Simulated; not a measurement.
# Ca2Al2S10, r2SCAN: a self-consistent calculation at fixed positions

Program: an electronic-structure code (development build), plane waves with its own PAW datasets. The cell is a known structure type with other elements put in, then strained and with its atoms displaced. It was generated, and needn't be a real material.

## Input

Lengths are in Å, energies in eV and positions fractional. Keys for the starting density, mixing and convergence are left out.

```yaml
crystal:
  lattice:
    - [4.839204, 3.555029, 0.024164]
    - [4.92209, -3.66934, -0.06475]
    - [3.516121, -0.134531, -7.723984]
  atoms:
    - { symbol: Ca, position: [0.534351, 0.458803, 0.746652] }
    - { symbol: Ca, position: [0.439757, 0.554379, 0.2555] }
    - { symbol: Al, position: [0.99774, 0.016036, 0.001555] }
    - { symbol: Al, position: [0.990417, 0.0113, 0.499322] }
    - { symbol: S, position: [0.94826, 0.050256, 0.766757] }
    - { symbol: S, position: [0.057048, 0.957728, 0.235959] }
    - { symbol: S, position: [0.732701, 0.313836, 0.01836] }
    - { symbol: S, position: [0.713952, 0.288504, 0.475829] }
    - { symbol: S, position: [0.259864, 0.719657, 0.969065] }
    - { symbol: S, position: [0.26797, 0.720801, 0.534632] }
    - { symbol: S, position: [0.753855, 0.802305, 0.123944] }
    - { symbol: S, position: [0.217507, 0.242239, 0.383443] }
    - { symbol: S, position: [0.228924, 0.193466, 0.88918] }
    - { symbol: S, position: [0.79798, 0.775402, 0.601485] }
kpoints:
  mp_grid: { grid: [3, 3, 3], shift: [0.5, 0.5, 0.0] }
magnetization:
  spin_polarized: false
scf:
  occupations: { method: fermi_dirac }
  lower_state_search: "off"
hamiltonian:
  pseudopotentials: { kind: paw }
  xc: r2scan
basis:
  ecutwfc: 500
```

## Result

- Free energy: -13777.9627 eV per cell, -984.1402 eV per atom (its zero depends on the PAW datasets)
- Energy extrapolated to zero smearing: -13777.7648 eV per cell
- Valence electrons: 86
- k-points at the start of the run: 14
- Spin: not polarised

Electrons near each atom are the smooth valence density's integral over a sphere (radii in Å: Ca 1.40, Al 1.40, S 1.32). The spheres may overlap, only waves up to 11 Å⁻¹ are summed, and the values aren't ionic charges.

| Atom | Electrons |
|---|---|
| Ca 1 | 8.74 |
| Ca 2 | 8.80 |
| Al 3 | 5.17 |
| Al 4 | 4.43 |
| S 5 | 5.41 |
| S 6 | 5.47 |
| S 7 | 5.37 |
| S 8 | 5.44 |
| S 9 | 5.37 |
| S 10 | 5.42 |
| S 11 | 5.33 |
| S 12 | 5.38 |
| S 13 | 5.49 |
| S 14 | 5.41 |

Long-wave Fourier components of the smooth valence density, as its integral over the cell times exp(-iG·r), in electrons:

| h k l | d, Å | Re | Im |
|---|---|---|---|
| 0 0 1 | 7.708 | 0.22 | -0.05 |
| 0 1 0 | 5.630 | -3.27 | 0.40 |
| 1 0 0 | 5.570 | -2.08 | -1.43 |
| 0 1 1 | 5.323 | 6.39 | -0.34 |
| 1 0 1 | 5.149 | -3.22 | -0.10 |
| 1 1 1 | 4.808 | 0.33 | -0.83 |
| 1 1 0 | 4.433 | 26.8 | -0.04 |
| 1 0 -1 | 4.068 | 4.31 | -0.35 |
| 0 1 -1 | 4.033 | -1.97 | -0.24 |
| 0 0 2 | 3.854 | -2.43 | 0.50 |
| 1 1 2 | 3.799 | -1.71 | -0.41 |
| 0 1 2 | 3.709 | 19.1 | -0.89 |
| 1 -1 0 | 3.611 | 18.7 | 0.57 |
| 1 0 2 | 3.607 | 19.4 | 1.49 |

This state isn't known to be the ground state.
